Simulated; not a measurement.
# Ta2P2, HSE06: a self-consistent calculation at fixed positions

Program: an electronic-structure code (development build), plane waves with its own PAW datasets. The cell is strained, with displaced atoms. It was generated, and needn't be a real material.

## Input

Lengths are in Å, energies in eV and positions fractional. Keys for the starting density, mixing and convergence are left out.

```yaml
crystal:
  lattice:
    - [-0.002371, 3.230691, 0.003108]
    - [3.225486, -0.002371, 0.004126]
    - [1.604501, 1.608844, -5.523698]
  atoms:
    - { symbol: Ta, position: [0.046893, 0.011405, 0.992241] }
    - { symbol: Ta, position: [0.687967, 0.257683, 0.529686] }
    - { symbol: P, position: [0.509925, 0.497066, 0.998777] }
    - { symbol: P, position: [0.269778, 0.763631, 0.482405] }
kpoints:
  mp_grid: { grid: [4, 4, 2], shift: [0, 0, 0] }
magnetization:
  spin_polarized: false
scf:
  occupations: { method: fermi_dirac }
hamiltonian:
  pseudopotentials: { kind: paw }
  xc: hse06
basis:
  ecutwfc: 420
```

## Result

The hybrid ran on the mesh above. Its free energy and density were then corrected to a 6×6×3 mesh, by adding the change that a PBE run showed between the two meshes.

- Free energy: -21376.6768 eV per cell, -5344.1692 eV per atom (its zero depends on the PAW datasets)
- Valence electrons: 36
- k-points at the start of the run: 20
- Spin: not polarised

Electrons near each atom are the smooth valence density's integral over a sphere (radii in Å: Ta 1.40, P 1.39). The spheres may overlap, only waves up to 11 Å⁻¹ are summed, and the values aren't ionic charges.

| Atom | Electrons |
|---|---|
| Ta 1 | 11.89 |
| Ta 2 | 11.91 |
| P 3 | 5.63 |
| P 4 | 5.63 |

Long-wave Fourier components of the smooth valence density, as the integral over the cell of the density times exp(-iG·r), in electrons:

| h k l | d, Å | Re | Im |
|---|---|---|---|
| 0 0 1 | 5.527 | 0.18 | 2.10 |
| 1 0 0 | 3.103 | 1.70 | 2.48 |
| 1 0 1 | 3.099 | 6.25 | -6.41 |
| 0 1 0 | 3.099 | 4.70 | -5.47 |
| 0 1 1 | 3.094 | 6.56 | 4.53 |
| 0 0 2 | 2.764 | 14.5 | -1.24 |
| 1 0 -1 | 2.432 | 6.54 | -4.73 |
| 0 1 -1 | 2.430 | 3.00 | 3.23 |
| 1 0 2 | 2.427 | 3.74 | 2.97 |
| 0 1 2 | 2.424 | 1.73 | -3.37 |
| 1 -1 0 | 2.284 | 0.32 | -2.83 |
| 1 1 1 | 2.281 | -0.18 | -1.97 |
| 1 -1 1 | 2.111 | 8.37 | 0.24 |
| 1 1 0 | 2.111 | 7.98 | -0.20 |

This state isn't known to be the ground state.
